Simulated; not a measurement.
# FeCl2, a composed functional: a self-consistent calculation at fixed positions

Program: an electronic-structure code (development build), plane waves with its own PAW datasets. The cell is a known structure type with other elements put in, at an estimated volume. It was generated, and needn't be a real material.

## Input

Lengths are in Å, energies in eV and positions fractional. Keys for the starting density, mixing and convergence are left out.

```yaml
crystal:
  lattice:
    - [3.677165, 0.0, 0.0]
    - [-1.838583, 3.184519, 0.0]
    - [0.0, -2.123009, 5.809373]
  atoms:
    - { symbol: Fe, position: [0.0, 0.0, 0.0] }
    - { symbol: Cl, position: [0.25, 0.5, 0.75] }
    - { symbol: Cl, position: [0.75, 0.5, 0.25] }
kpoints:
  mp_grid: { grid: [6, 6, 3], shift: [0.0, 0.5, 0.5] }
magnetization:
  spin_polarized: false
scf:
  occupations: { method: methfessel_paxton, width: 0.0108 }
  lower_state_search: "off"
hamiltonian:
  pseudopotentials: { kind: paw }
  xc: { exchange: r2scan, correlation: pbe }
basis:
  ecutwfc: 500
```

## Result

- Free energy: -6653.9861 eV per cell, -2217.9954 eV per atom (its zero depends on the PAW datasets)
- Energy extrapolated to zero smearing: -6653.9861 eV per cell
- Valence electrons: 30
- k-points at the start of the run: 33
- Spin: not polarised

Electrons near each atom are the smooth valence density's integral over a sphere (radii in Å: Fe 1.40, Cl 1.28). The spheres may overlap, only waves up to 11 Å⁻¹ are summed, and the values aren't ionic charges.

| Atom | Electrons |
|---|---|
| Fe 1 | 14.97 |
| Cl 2 | 6.19 |
| Cl 3 | 6.19 |

Long-wave Fourier components of the smooth valence density, as its integral over the cell times exp(-iG·r), in electrons:

| h k l | d, Å | Re | Im |
|---|---|---|---|
| 0 0 1 | 5.809 | 14.3 | 0.00 |
| 1 -1 0 | 3.133 | 11.6 | 0.00 |
| 1 0 0 | 3.133 | 11.6 | 0.00 |
| 0 1 -1 | 3.133 | 11.6 | 0.00 |
| 0 1 0 | 2.991 | 4.38 | 0.00 |
| 1 0 -1 | 2.991 | 4.38 | 0.00 |
| 1 -1 1 | 2.991 | 4.38 | 0.00 |
| 0 0 2 | 2.905 | 4.54 | 0.00 |
| 1 0 1 | 2.571 | 15.7 | 0.00 |
| 1 -1 -1 | 2.571 | 15.7 | 0.00 |
| 0 1 -2 | 2.571 | 15.7 | 0.00 |
| 0 1 1 | 2.351 | 9.64 | 0.00 |
| 1 0 -2 | 2.351 | 9.64 | 0.00 |
| 1 -1 2 | 2.351 | 9.64 | 0.00 |

This state isn't known to be the ground state.
